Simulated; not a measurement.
# S4CrIn2, PBEsol with spin-orbit coupling: a self-consistent calculation at fixed positions

Program: an electronic-structure code (development build), plane waves with its own PAW datasets. The cell is a known structure type with other elements put in, at an estimated volume. It was generated, and needn't be a real material.

## Input

Lengths are in Å, energies in eV and positions fractional. Keys for the starting density, mixing and convergence are left out.

```yaml
crystal:
  lattice:
    - [3.85442125, 0.0, 0.0]
    - [-1.92721113, 3.33802885, 0.0]
    - [-1.92721113, 1.11267662, 12.3675165]
  atoms:
    - { symbol: S, position: [0.459, 0.541, 0.377] }
    - { symbol: S, position: [0.294, 0.706, 0.882] }
    - { symbol: S, position: [0.872, 0.128, 0.616] }
    - { symbol: S, position: [0.04, 0.96, 0.12] }
    - { symbol: Cr, position: [0.396, 0.604, 0.188], spin: 3, spin_axis: [0.47512, -0.64857, -0.59465] }
    - { symbol: In, position: [0.166, 0.834, 0.498] }
    - { symbol: In, position: [0.937, 0.063, 0.811] }
kpoints:
  mp_grid: { grid: [5, 5, 2], shift: [0.5, 0.5, 0.5] }
magnetization:
  noncollinear: true
  spin_orbit: true
scf:
  occupations: { method: fermi_dirac }
hamiltonian:
  pseudopotentials: { kind: paw_fr }
  xc: pbesol
basis:
  ecutwfc: 420
```

## Result

- Free energy: -17946.4123 eV per cell, -2563.7732 eV per atom (its zero depends on the PAW datasets)
- Energy extrapolated to zero smearing: -17946.3683 eV per cell
- Valence electrons: 64
- k-points at the start of the run: 50
- Spin: spinor wavefunctions
- Total spin moment of the cell: about (-0.5, 0.2, -3.6) μB

Electrons near each atom are the smooth valence density's integral over a sphere (radii in Å: S 1.32, Cr 1.40, In 1.40). The spheres may overlap, only waves up to 11 Å⁻¹ are summed, and the values aren't ionic charges. The spin moments are the program's own, under a smooth weight round each atom that overlaps its neighbours', so an atom can show some of a neighbour's spin and they needn't add up to the total.

| Atom | Electrons | Spin moment (x, y, z), μB |
|---|---|---|
| S 1 | 5.32 | -0.01, 0.00, -0.04 |
| S 2 | 5.45 | 0.00, 0.00, -0.01 |
| S 3 | 5.36 | 0.00, 0.00, -0.02 |
| S 4 | 5.35 | 0.00, 0.00, -0.01 |
| Cr 5 | 13.21 | -0.40, 0.18, -2.94 |
| In 6 | 11.40 | 0.00, 0.00, -0.02 |
| In 7 | 11.72 | 0.00, 0.00, -0.01 |

Long-wave Fourier components of the smooth valence density, as its integral over the cell times exp(-iG·r), in electrons:

| h k l | d, Å | Re | Im |
|---|---|---|---|
| 0 0 1 | 12.367 | -2.62 | -1.47 |
| 0 0 2 | 6.184 | -4.30 | -0.87 |
| 0 0 3 | 4.122 | -27.8 | 0.45 |
| 0 1 0 | 3.325 | 5.09 | 12.3 |
| 1 -1 -1 | 3.325 | 5.09 | 12.3 |
| 1 0 0 | 3.325 | 5.09 | -12.3 |
| 0 1 1 | 3.285 | 6.84 | 12.9 |
| 1 -1 0 | 3.285 | 6.84 | 12.9 |
| 1 0 -1 | 3.285 | 6.84 | -12.9 |
| 0 1 -1 | 3.141 | -10.9 | -16.6 |
| 1 -1 -2 | 3.141 | -10.9 | -16.6 |
| 1 0 1 | 3.141 | -10.9 | 16.6 |
| 0 0 4 | 3.092 | -2.78 | 1.79 |
| 0 1 2 | 3.044 | 5.63 | 7.09 |

This state isn't known to be the ground state.
